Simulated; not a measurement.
# Sn4Ir4Lu4, PBE: a self-consistent calculation at fixed positions

Program: an electronic-structure code (development build), plane waves with its own PAW datasets. The cell is a known structure type with other elements put in, then strained and with its atoms displaced. It was generated, and needn't be a real material.

## Input

Lengths are in Å, energies in eV and positions fractional. Keys for the starting density, mixing and convergence are left out.

```yaml
crystal:
  lattice:
    - [7.125041, -0.06563, 0.01531]
    - [-0.041077, 4.53535, -0.019729]
    - [0.017031, -0.035063, 7.929376]
  atoms:
    - { symbol: Sn, position: [0.745961, 0.25893, 0.592127] }
    - { symbol: Sn, position: [0.705803, 0.747799, 0.104637] }
    - { symbol: Sn, position: [0.283452, 0.227724, 0.876989] }
    - { symbol: Sn, position: [0.192992, 0.755753, 0.402624] }
    - { symbol: Ir, position: [0.152026, 0.226879, 0.572649] }
    - { symbol: Ir, position: [0.317639, 0.745709, 0.059224] }
    - { symbol: Ir, position: [0.657245, 0.265111, 0.917937] }
    - { symbol: Ir, position: [0.829916, 0.751817, 0.448864] }
    - { symbol: Lu, position: [0.508075, 0.297744, 0.313017] }
    - { symbol: Lu, position: [0.994204, 0.735935, 0.790104] }
    - { symbol: Lu, position: [0.998389, 0.255468, 0.229995] }
    - { symbol: Lu, position: [0.495523, 0.715747, 0.687279] }
kpoints:
  mp_grid: { grid: [3, 4, 3], shift: [0.0, 0.5, 0.5] }
magnetization:
  spin_polarized: false
scf:
  occupations: { method: fermi_dirac }
  lower_state_search: "off"
hamiltonian:
  pseudopotentials: { kind: paw }
  xc: pbe
basis:
  ecutwfc: 420
```

## Result

- Free energy: -130774.8876 eV per cell, -10897.9073 eV per atom (its zero depends on the PAW datasets)
- Energy extrapolated to zero smearing: -130774.8020 eV per cell
- Valence electrons: 224
- k-points at the start of the run: 18
- Spin: not polarised

Electrons near each atom are the smooth valence density's integral over a sphere (radii in Å: Sn 1.40, Ir 1.40, Lu 1.40). The spheres may overlap, only waves up to 11 Å⁻¹ are summed, and the values aren't ionic charges.

| Atom | Electrons |
|---|---|
| Sn 1 | 12.66 |
| Sn 2 | 12.43 |
| Sn 3 | 12.55 |
| Sn 4 | 12.60 |
| Ir 5 | 16.05 |
| Ir 6 | 15.86 |
| Ir 7 | 15.94 |
| Ir 8 | 16.09 |
| Lu 9 | 22.85 |
| Lu 10 | 22.83 |
| Lu 11 | 22.85 |
| Lu 12 | 22.91 |

Long-wave Fourier components of the smooth valence density, as its integral over the cell times exp(-iG·r), in electrons:

| h k l | d, Å | Re | Im |
|---|---|---|---|
| 0 0 1 | 7.929 | -11.8 | 4.25 |
| 1 0 0 | 7.124 | -0.48 | 1.93 |
| 1 0 1 | 5.310 | -7.06 | -6.31 |
| 1 0 -1 | 5.288 | -10.3 | -0.17 |
| 0 1 0 | 4.535 | -11.5 | 0.72 |
| 0 0 2 | 3.965 | -20.7 | 5.08 |
| 0 1 -1 | 3.951 | 30.6 | 2.07 |
| 0 1 1 | 3.922 | -27.9 | 4.66 |
| 1 -1 0 | 3.857 | 7.60 | -7.72 |
| 1 1 0 | 3.794 | 10.9 | -1.51 |
| 2 0 0 | 3.562 | 19.7 | -9.98 |
| 1 -1 1 | 3.482 | -5.27 | -0.34 |
| 1 0 2 | 3.470 | -1.95 | 5.21 |
| 1 0 -2 | 3.458 | -10.2 | -2.73 |

This state isn't known to be the ground state.
